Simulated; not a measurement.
# O6Pr2Cs4, PBE: a self-consistent calculation at fixed positions

Program: an electronic-structure code (development build), plane waves with its own PAW datasets. The cell is strained, with displaced atoms. It was generated, and needn't be a real material.

## Input

Lengths are in Å, energies in eV and positions fractional. Keys for the starting density, mixing and convergence are left out.

```yaml
crystal:
  lattice:
    - [5.945602, 4.066444, -0.102768]
    - [5.794698, -3.842297, -0.001249]
    - [0.058284, 0.084494, -6.442944]
  atoms:
    - { symbol: O, position: [0.116679, 0.12214, 0.01008] }
    - { symbol: O, position: [0.884267, 0.884041, 0.494594] }
    - { symbol: O, position: [0.878032, 0.881057, 0.993107] }
    - { symbol: O, position: [0.124143, 0.113332, 0.501614] }
    - { symbol: Pr, position: [0.089969, 0.912705, 0.74255] }
    - { symbol: Pr, position: [0.9067, 0.088973, 0.251938] }
    - { symbol: Cs, position: [0.478471, 0.190139, 0.747361] }
    - { symbol: Cs, position: [0.515684, 0.815973, 0.252652] }
    - { symbol: Cs, position: [0.809096, 0.51699, 0.752544] }
    - { symbol: Cs, position: [0.197325, 0.472811, 0.248394] }
    - { symbol: O, position: [0.34687, 0.655769, 0.814085] }
    - { symbol: O, position: [0.651225, 0.349397, 0.31638] }
kpoints:
  mp_grid: { grid: [3, 3, 3], shift: [0.5, 0.5, 0.0] }
magnetization:
  spin_polarized: false
scf:
  occupations: { method: fermi_dirac }
  lower_state_search: "off"
hamiltonian:
  pseudopotentials: { kind: paw }
  xc: pbe
basis:
  ecutwfc: 420
```

## Result

- Free energy: -39968.1515 eV per cell, -3330.6793 eV per atom (its zero depends on the PAW datasets)
- Energy extrapolated to zero smearing: -39967.8504 eV per cell
- Valence electrons: 98
- k-points at the start of the run: 14
- Spin: not polarised

Electrons near each atom are the smooth valence density's integral over a sphere (radii in Å: O 0.95, Pr 1.40, Cs 1.40). The spheres may overlap, only waves up to 11 Å⁻¹ are summed, and the values aren't ionic charges.

| Atom | Electrons |
|---|---|
| O 1 | 5.60 |
| O 2 | 5.63 |
| O 3 | 5.60 |
| O 4 | 5.62 |
| Pr 5 | 10.77 |
| Pr 6 | 10.80 |
| Cs 7 | 6.70 |
| Cs 8 | 6.70 |
| Cs 9 | 6.70 |
| Cs 10 | 6.70 |
| O 11 | 5.57 |
| O 12 | 5.58 |

Long-wave Fourier components of the smooth valence density, as its integral over the cell times exp(-iG·r), in electrons:

| h k l | d, Å | Re | Im |
|---|---|---|---|
| 1 0 0 | 6.672 | 19.0 | -0.29 |
| 0 1 0 | 6.442 | 20.0 | -0.52 |
| 0 0 1 | 6.441 | -0.72 | -0.23 |
| 1 1 0 | 5.866 | 21.0 | -0.10 |
| 1 0 1 | 4.708 | 8.57 | -2.99 |
| 0 1 -1 | 4.581 | 8.44 | 3.66 |
| 1 0 -1 | 4.563 | -8.73 | -3.28 |
| 0 1 1 | 4.529 | -10.0 | 3.14 |
| 1 1 1 | 4.375 | -0.70 | 0.10 |
| 1 1 -1 | 4.300 | -1.10 | -0.13 |
| 1 -1 0 | 3.951 | 19.7 | -0.04 |
| 2 1 0 | 3.559 | 2.89 | 0.37 |
| 1 2 0 | 3.454 | 2.80 | 0.33 |
| 1 -1 1 | 3.407 | 17.7 | 4.19 |

This state isn't known to be the ground state.
